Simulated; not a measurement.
# Pd4P4S4, PBE: a self-consistent calculation at fixed positions

Program: an electronic-structure code (development build), plane waves with its own PAW datasets. The cell is a known structure type with other elements put in, then strained and with its atoms displaced. It was generated, and needn't be a real material.

## Input

Lengths are in Å, energies in eV and positions fractional. Keys for the starting density, mixing and convergence are left out.

```yaml
crystal:
  lattice:
    - [5.654724, -0.142655, 0.063289]
    - [-0.142655, 5.784934, -0.053453]
    - [0.063289, -0.053453, 5.860126]
  atoms:
    - { symbol: Pd, position: [0.016731, 0.990178, 0.032813] }
    - { symbol: Pd, position: [0.552419, 0.986999, 0.474468] }
    - { symbol: Pd, position: [0.533927, 0.557538, 0.976438] }
    - { symbol: Pd, position: [0.991367, 0.470657, 0.455803] }
    - { symbol: P, position: [0.636045, 0.676075, 0.612838] }
    - { symbol: P, position: [0.905323, 0.325601, 0.116819] }
    - { symbol: P, position: [0.105073, 0.913823, 0.367306] }
    - { symbol: P, position: [0.390348, 0.14134, 0.888449] }
    - { symbol: S, position: [0.376998, 0.391293, 0.335037] }
    - { symbol: S, position: [0.120603, 0.60313, 0.844678] }
    - { symbol: S, position: [0.920988, 0.087455, 0.676686] }
    - { symbol: S, position: [0.622203, 0.918151, 0.13475] }
kpoints:
  mp_grid: { grid: [3, 3, 3], shift: [0.5, 0.0, 0.0] }
magnetization:
  spin_polarized: false
scf:
  occupations: { method: fermi_dirac }
  lower_state_search: "off"
hamiltonian:
  pseudopotentials: { kind: paw }
  xc: pbe
basis:
  ecutwfc: 420
```

## Result

- Free energy: -34520.5596 eV per cell, -2876.7133 eV per atom (its zero depends on the PAW datasets)
- Energy extrapolated to zero smearing: -34520.4600 eV per cell
- Valence electrons: 116
- k-points at the start of the run: 14
- Spin: not polarised

Electrons near each atom are the smooth valence density's integral over a sphere (radii in Å: Pd 1.40, P 1.39, S 1.32). The spheres may overlap, only waves up to 11 Å⁻¹ are summed, and the values aren't ionic charges.

| Atom | Electrons |
|---|---|
| Pd 1 | 18.20 |
| Pd 2 | 17.93 |
| Pd 3 | 17.54 |
| Pd 4 | 17.57 |
| P 5 | 4.90 |
| P 6 | 4.94 |
| P 7 | 4.77 |
| P 8 | 4.37 |
| S 9 | 5.31 |
| S 10 | 5.27 |
| S 11 | 5.51 |
| S 12 | 5.88 |

Long-wave Fourier components of the smooth valence density, as the integral over the cell of the density times exp(-iG·r), in electrons:

| h k l | d, Å | Re | Im |
|---|---|---|---|
| 0 0 1 | 5.858 | 1.83 | -7.66 |
| 0 1 0 | 5.779 | 3.92 | 3.74 |
| 1 0 0 | 5.649 | 2.53 | 6.80 |
| 0 1 -1 | 4.151 | 3.20 | 8.69 |
| 1 -1 0 | 4.143 | 3.04 | 11.5 |
| 1 0 1 | 4.110 | -0.71 | -6.31 |
| 0 1 1 | 4.079 | -2.25 | 1.91 |
| 1 0 -1 | 4.024 | -0.64 | -0.72 |
| 1 1 0 | 3.943 | -2.17 | -5.00 |
| 1 -1 1 | 3.429 | 40.8 | -2.44 |
| 1 -1 -1 | 3.339 | 39.2 | -9.31 |
| 1 1 1 | 3.276 | 40.8 | -1.37 |
| 1 1 -1 | 3.267 | 39.1 | -11.1 |
| 0 0 2 | 2.929 | 38.3 | 8.42 |

This state isn't known to be the ground state.
